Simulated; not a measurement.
# O6Pb2TeMg, LDA with spin-orbit coupling: a self-consistent calculation at fixed positions

Program: an electronic-structure code (development build), plane waves with its own PAW datasets. The cell is strained, with displaced atoms. It was generated, and needn't be a real material.

## Input

Lengths are in Å, energies in eV and positions fractional. Keys for the starting density, mixing and convergence are left out.

```yaml
crystal:
  lattice:
    - [0.013418, 4.214541, 4.044794]
    - [4.098318, 0.01873, 4.039482]
    - [4.07613, 4.187041, 0.040918]
  atoms:
    - { symbol: O, position: [0.737382, 0.254418, 0.271387] }
    - { symbol: O, position: [0.256496, 0.740005, 0.254038] }
    - { symbol: O, position: [0.247496, 0.74532, 0.735452] }
    - { symbol: O, position: [0.745837, 0.265712, 0.731911] }
    - { symbol: O, position: [0.26731, 0.261014, 0.735616] }
    - { symbol: O, position: [0.7401, 0.718224, 0.259201] }
    - { symbol: Pb, position: [0.253575, 0.250408, 0.249271] }
    - { symbol: Pb, position: [0.740077, 0.755823, 0.753855] }
    - { symbol: Te, position: [0.493628, 0.515467, 0.484355] }
    - { symbol: Mg, position: [0.994916, 0.002248, 0.999917] }
kpoints:
  mp_grid: { grid: [4, 4, 4], shift: [0.5, 0.0, 0.5] }
magnetization:
  noncollinear: true
  spin_orbit: true
scf:
  occupations: { method: fermi_dirac }
hamiltonian:
  pseudopotentials: { kind: paw_fr }
  xc: lda
basis:
  ecutwfc: 420
```

## Result

- Free energy: -35339.6367 eV per cell, -3533.9637 eV per atom (its zero depends on the PAW datasets)
- Energy extrapolated to zero smearing: -35339.6367 eV per cell
- Valence electrons: 90
- k-points at the start of the run: 32
- Spin: spinor wavefunctions, with every site's spin moment under 0.01 μB

Electrons near each atom are the smooth valence density's integral over a sphere (radii in Å: O 0.95, Pb 1.40, Te 1.40, Mg 1.40). The spheres may overlap, only waves up to 11 Å⁻¹ are summed, and the values aren't ionic charges.

| Atom | Electrons |
|---|---|
| O 1 | 5.66 |
| O 2 | 5.65 |
| O 3 | 5.64 |
| O 4 | 5.58 |
| O 5 | 5.66 |
| O 6 | 5.75 |
| Pb 7 | 11.74 |
| Pb 8 | 11.74 |
| Te 9 | 15.30 |
| Mg 10 | 9.27 |

Long-wave Fourier components of the smooth valence density, as its integral over the cell times exp(-iG·r), in electrons:

| h k l | d, Å | Re | Im |
|---|---|---|---|
| 1 1 1 | 4.758 | -6.66 | -0.48 |
| 1 0 0 | 4.736 | -6.38 | -0.21 |
| 0 1 0 | 4.729 | -6.09 | 0.90 |
| 0 0 1 | 4.695 | -6.25 | -1.14 |
| 1 0 1 | 4.191 | 10.4 | 1.46 |
| 0 1 1 | 4.080 | 10.6 | 1.79 |
| 1 1 0 | 4.021 | 10.7 | -0.70 |
| 1 -1 0 | 2.927 | 21.4 | 0.83 |
| 1 1 2 | 2.921 | 21.6 | 1.16 |
| 2 1 1 | 2.918 | 21.6 | 1.47 |
| 0 1 -1 | 2.885 | 21.4 | -1.66 |
| 1 2 1 | 2.877 | 21.6 | -2.15 |
| 1 0 -1 | 2.852 | 21.2 | -0.59 |
| 2 1 2 | 2.520 | -3.42 | -1.13 |

This state isn't known to be the ground state.
